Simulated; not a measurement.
# P4Te, r2SCAN: a self-consistent calculation at fixed positions

Program: an electronic-structure code (development build), plane waves with its own PAW datasets. The system is an isolated atom, molecule or cluster in a periodic box.

## Input

Lengths are in Å, energies in eV and positions fractional. Keys for the starting density, mixing and convergence are left out.

```yaml
crystal:
  lattice:
    - [10.354982, 0.0, 0.0]
    - [0.0, 10.756142, 0.0]
    - [0.0, 0.0, 9.674416]
  atoms:
    - { symbol: P, position: [0.373263438, 0.389671902, 0.399521401] }
    - { symbol: P, position: [0.374213959, 0.640657783, 0.506678603] }
    - { symbol: Te, position: [0.502044367, 0.505475829, 0.488700416] }
    - { symbol: P, position: [0.618672888, 0.59593207, 0.600478599] }
    - { symbol: P, position: [0.626736562, 0.359342217, 0.463785993] }
kpoints:
  mp_grid: { grid: [1, 1, 1], shift: [0.0, 0.0, 0.0] }
magnetization:
  spin_polarized: false
scf:
  occupations: { method: fermi_dirac, width: 0.0127 }
  lower_state_search: "off"
hamiltonian:
  pseudopotentials: { kind: paw }
  xc: r2scan
basis:
  ecutwfc: 500
```

## Result

- Free energy: -10011.3724 eV per cell, -2002.2745 eV per atom (its zero depends on the PAW datasets)
- Energy extrapolated to zero smearing: -10011.3554 eV per cell
- Valence electrons: 36
- k-points at the start of the run: 1
- Spin: not polarised

Electrons near each atom are the smooth valence density's integral over a sphere (radii in Å: P 1.39, Te 1.40). The spheres may overlap, only waves up to 11 Å⁻¹ are summed, and the values aren't ionic charges.

| Atom | Electrons |
|---|---|
| P 1 | 4.74 |
| P 2 | 4.88 |
| Te 3 | 15.90 |
| P 4 | 5.19 |
| P 5 | 4.67 |

Long-wave Fourier components of the smooth valence density, as its integral over the cell times exp(-iG·r), in electrons:

| h k l | d, Å | Re | Im |
|---|---|---|---|
| 0 1 0 | 10.756 | -28.3 | 0.20 |
| 1 0 0 | 10.355 | -28.1 | 0.04 |
| 0 0 1 | 9.674 | -31.1 | -1.86 |
| 1 1 0 | 7.460 | 24.0 | -0.58 |
| 1 -1 0 | 7.460 | 21.8 | 0.12 |
| 0 1 1 | 7.193 | 20.9 | 0.98 |
| 0 1 -1 | 7.193 | 28.5 | -1.70 |
| 1 0 1 | 7.069 | 22.1 | 1.45 |
| 1 0 -1 | 7.069 | 27.3 | -1.45 |
| 1 1 1 | 5.908 | -17.2 | -0.74 |
| 1 1 -1 | 5.908 | -26.4 | 1.94 |
| 1 -1 1 | 5.908 | -19.3 | -1.16 |
| 1 -1 -1 | 5.908 | -18.3 | 0.61 |
| 0 2 0 | 5.378 | 13.6 | -0.77 |

This state isn't known to be the ground state.
